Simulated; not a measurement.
# V2F6, PBEsol +U: a self-consistent calculation at fixed positions

Program: an electronic-structure code (development build), plane waves with its own PAW datasets. The cell is a known structure type with other elements put in, at an estimated volume. It was generated, and needn't be a real material.

## Input

Lengths are in Å, energies in eV and positions fractional. Keys for the starting density, mixing and convergence are left out.

```yaml
crystal:
  lattice:
    - [3.95953505, 0.0, 0.0]
    - [0.0, 3.95953505, 0.0]
    - [0.0, 0.0, 7.91907009]
  atoms:
    - { symbol: V, position: [0.0, 0.0, 0.0], spin: 2.0 }
    - { symbol: V, position: [0.0, 0.0, 0.5], spin: 2.0 }
    - { symbol: F, position: [0.5, 0.0, 0.0] }
    - { symbol: F, position: [0.5, 0.0, 0.5] }
    - { symbol: F, position: [0.0, 0.5, 0.0] }
    - { symbol: F, position: [0.0, 0.5, 0.5] }
    - { symbol: F, position: [0.0, 0.0, 0.25] }
    - { symbol: F, position: [0.0, 0.0, 0.75] }
kpoints:
  mp_grid: { grid: [5, 5, 3], shift: [0.0, 0.0, 0.0] }
magnetization:
  spin_polarized: true
scf:
  occupations: { method: fermi_dirac, width: 0.0743 }
hamiltonian:
  pseudopotentials: { kind: paw }
  xc: pbesol
  hubbard:
    projectors: all-electron-ortho-atomic
    sites: [{ species: V, l: d, u_eff: 3.03 }]
basis:
  ecutwfc: 420
```

## Result

- Free energy: -10575.5029 eV per cell, -1321.9379 eV per atom (its zero depends on the PAW datasets)
- Energy extrapolated to zero smearing: -10575.5029 eV per cell
- Valence electrons: 68
- k-points at the start of the run: 38 (the crystal's symmetry wasn't imposed)
- Spin: collinear
- Total spin moment of the cell: about 4.0 μB

Electrons near each atom are the smooth valence density's integral over a sphere (radii in Å: V 1.40, F 0.96). The spheres may overlap, only waves up to 11 Å⁻¹ are summed, and the values aren't ionic charges. The spin moments are the program's own, from other spheres that don't overlap.

| Atom | Electrons | Spin moment, μB |
|---|---|---|
| V 1 | 12.47 | 1.56 |
| V 2 | 12.47 | 1.56 |
| F 3 | 6.73 | 0.01 |
| F 4 | 6.73 | 0.01 |
| F 5 | 6.73 | 0.01 |
| F 6 | 6.73 | 0.01 |
| F 7 | 6.73 | 0.00 |
| F 8 | 6.73 | 0.00 |

Long-wave Fourier components of the smooth valence density, as the integral over the cell of the density times exp(-iG·r), in electrons:

| h k l | d, Å | Re | Im |
|---|---|---|---|
| 0 1 0 | 3.959 | 31.1 | 0.00 |
| 1 0 0 | 3.959 | 31.1 | 0.00 |
| 0 0 2 | 3.959 | 31.2 | 0.00 |
| 1 0 1 | 3.542 | -0.05 | 0.00 |
| 1 0 -1 | 3.542 | 0.05 | 0.00 |
| 1 1 0 | 2.800 | 4.92 | 0.00 |
| 1 -1 0 | 2.800 | 4.92 | 0.00 |
| 0 1 2 | 2.800 | 4.85 | 0.00 |
| 0 1 -2 | 2.800 | 5.04 | 0.00 |
| 1 0 2 | 2.800 | 4.94 | 0.00 |
| 1 0 -2 | 2.800 | 4.94 | 0.00 |
| 1 1 1 | 2.640 | 0.08 | 0.00 |
| 1 1 -1 | 2.640 | 0.11 | 0.00 |
| 1 -1 1 | 2.640 | -0.11 | 0.00 |

This state isn't known to be the ground state.
